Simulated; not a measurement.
# Bi2CaC2O8Nb, r2SCAN: a self-consistent calculation at fixed positions

Program: an electronic-structure code (development build), plane waves with its own PAW datasets. The cell is a crystal's, with a point defect. It was generated, and needn't be a real material.

## Input

Lengths are in Å, energies in eV and positions fractional. Keys for the starting density, mixing and convergence are left out.

```yaml
crystal:
  lattice:
    - [0.032705, 4.012892, -0.003441]
    - [3.958232, 0.032693, -0.0286]
    - [2.077814, 2.032697, -11.48972]
  atoms:
    - { symbol: Bi, position: [0.691455, 0.686652, 0.620305] }
    - { symbol: Bi, position: [0.299044, 0.305803, 0.38221] }
    - { symbol: Ca, position: [0.496338, 0.498104, 0.0017] }
    - { symbol: C, position: [0.916355, 0.923705, 0.177565] }
    - { symbol: C, position: [0.086734, 0.089636, 0.818581] }
    - { symbol: O, position: [0.26185, 0.753478, 0.48661] }
    - { symbol: O, position: [0.750393, 0.235107, 0.510201] }
    - { symbol: O, position: [0.639028, 0.946032, 0.126204] }
    - { symbol: O, position: [0.233446, 0.93963, 0.123454] }
    - { symbol: O, position: [0.356808, 0.066976, 0.875481] }
    - { symbol: O, position: [0.772436, 0.059522, 0.874526] }
    - { symbol: O, position: [0.841947, 0.854566, 0.302798] }
    - { symbol: O, position: [0.144969, 0.149951, 0.699885] }
    - { symbol: Nb, position: [0.088876, 0.624785, 0.776085] }
kpoints:
  mp_grid: { grid: [5, 5, 2], shift: [0.0, 0.5, 0.5] }
magnetization:
  spin_polarized: false
scf:
  occupations: { method: fermi_dirac }
  lower_state_search: "off"
hamiltonian:
  pseudopotentials: { kind: paw }
  xc: r2scan
basis:
  ecutwfc: 500
```

## Result

- Free energy: -36245.6903 eV per cell, -2588.9779 eV per atom (its zero depends on the PAW datasets)
- Energy extrapolated to zero smearing: -36245.6160 eV per cell
- Valence electrons: 109
- k-points at the start of the run: 25
- Spin: not polarised

Electrons near each atom are the smooth valence density's integral over a sphere (radii in Å: Bi 1.40, Ca 1.40, C 1.06, O 0.95, Nb 1.40). The spheres may overlap, only waves up to 11 Å⁻¹ are summed, and the values aren't ionic charges.

| Atom | Electrons |
|---|---|
| Bi 1 | 12.83 |
| Bi 2 | 12.47 |
| Ca 3 | 8.39 |
| C 4 | 5.13 |
| C 5 | 5.86 |
| O 6 | 5.61 |
| O 7 | 5.59 |
| O 8 | 5.93 |
| O 9 | 5.97 |
| O 10 | 5.92 |
| O 11 | 5.98 |
| O 12 | 5.72 |
| O 13 | 5.93 |
| Nb 14 | 11.97 |

Long-wave Fourier components of the smooth valence density, as its integral over the cell times exp(-iG·r), in electrons:

| h k l | d, Å | Re | Im |
|---|---|---|---|
| 0 0 1 | 11.473 | -4.97 | 12.2 |
| 0 0 2 | 5.736 | -2.00 | 3.55 |
| 1 0 1 | 3.954 | -4.05 | 6.57 |
| 1 0 0 | 3.951 | -1.03 | -4.84 |
| 0 1 1 | 3.909 | 7.97 | -6.12 |
| 0 1 0 | 3.891 | 10.1 | 5.61 |
| 0 0 3 | 3.824 | -5.86 | -8.61 |
| 1 0 2 | 3.555 | -5.58 | 6.33 |
| 1 0 -1 | 3.551 | -3.97 | -8.01 |
| 0 1 2 | 3.536 | 9.99 | -6.89 |
| 0 1 -1 | 3.494 | 11.7 | 6.72 |
| 1 0 3 | 3.023 | -30.0 | -3.51 |
| 0 1 3 | 3.019 | -23.1 | 2.44 |
| 1 0 -2 | 3.018 | -30.8 | 0.36 |

This state isn't known to be the ground state.
